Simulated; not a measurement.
# Sn8Ru2Li2Mn, PBE: a self-consistent calculation at fixed positions

Program: an electronic-structure code (development build), plane waves with its own PAW datasets. The cell is a crystal's, with a point defect. It was generated, and needn't be a real material.

## Input

Lengths are in Å, energies in eV and positions fractional. Keys for the starting density, mixing and convergence are left out.

```yaml
crystal:
  lattice:
    - [-0.031083, 6.962608, 0.002129]
    - [6.93474, -0.031083, 0.013218]
    - [3.440688, 3.463969, -5.840663]
  atoms:
    - { symbol: Sn, position: [0.704223, 0.526286, 0.264856] }
    - { symbol: Sn, position: [0.519963, 0.025607, 0.275821] }
    - { symbol: Sn, position: [0.036457, 0.192828, 0.267402] }
    - { symbol: Sn, position: [0.197355, 0.697507, 0.284109] }
    - { symbol: Sn, position: [0.808363, 0.29897, 0.722057] }
    - { symbol: Sn, position: [0.983496, 0.793268, 0.718914] }
    - { symbol: Sn, position: [0.480322, 0.983934, 0.716055] }
    - { symbol: Sn, position: [0.315221, 0.500349, 0.702022] }
    - { symbol: Ru, position: [0.245358, 0.242945, 0.508981] }
    - { symbol: Ru, position: [0.754284, 0.749078, 0.497561] }
    - { symbol: Li, position: [0.006946, 0.004376, 0.993015] }
    - { symbol: Li, position: [0.504083, 0.502396, 0.991652] }
    - { symbol: Mn, position: [0.859018, 0.346059, 0.023501] }
kpoints:
  mp_grid: { grid: [3, 3, 3], shift: [0.5, 0.5, 0.0] }
magnetization:
  spin_polarized: false
scf:
  occupations: { method: fermi_dirac }
  lower_state_search: "off"
hamiltonian:
  pseudopotentials: { kind: paw }
  xc: pbe
basis:
  ecutwfc: 420
```

## Result

- Free energy: -64259.8450 eV per cell, -4943.0650 eV per atom (its zero depends on the PAW datasets)
- Energy extrapolated to zero smearing: -64259.6878 eV per cell
- Valence electrons: 165
- k-points at the start of the run: 14
- Spin: not polarised

Electrons near each atom are the smooth valence density's integral over a sphere (radii in Å: Sn 1.40, Ru 1.40, Li 1.40, Mn 1.40). The spheres may overlap, only waves up to 11 Å⁻¹ are summed, and the values aren't ionic charges.

| Atom | Electrons |
|---|---|
| Sn 1 | 12.25 |
| Sn 2 | 12.29 |
| Sn 3 | 12.25 |
| Sn 4 | 12.18 |
| Sn 5 | 12.25 |
| Sn 6 | 12.23 |
| Sn 7 | 12.16 |
| Sn 8 | 12.22 |
| Ru 9 | 14.98 |
| Ru 10 | 14.99 |
| Li 11 | 2.75 |
| Li 12 | 2.71 |
| Mn 13 | 14.76 |

Long-wave Fourier components of the smooth valence density, as its integral over the cell times exp(-iG·r), in electrons:

| h k l | d, Å | Re | Im |
|---|---|---|---|
| 1 0 0 | 5.984 | 9.21 | 9.41 |
| 1 0 1 | 5.981 | 10.1 | 11.3 |
| 0 1 0 | 5.975 | -7.29 | -9.71 |
| 0 1 1 | 5.955 | -9.46 | -12.0 |
| 0 0 1 | 5.848 | -26.6 | -1.82 |
| 1 -1 0 | 4.935 | -6.78 | -0.53 |
| 1 1 1 | 4.891 | 8.19 | -12.7 |
| 1 -1 1 | 3.776 | -27.0 | 0.58 |
| 1 -1 -1 | 3.768 | -25.2 | 0.43 |
| 1 1 0 | 3.758 | -11.1 | -12.6 |
| 1 1 2 | 3.746 | -16.5 | -9.79 |
| 2 0 1 | 3.481 | -8.39 | 12.0 |
| 0 2 1 | 3.467 | -6.98 | 11.4 |
| 0 1 -1 | 3.404 | -4.75 | -11.0 |

This state isn't known to be the ground state.
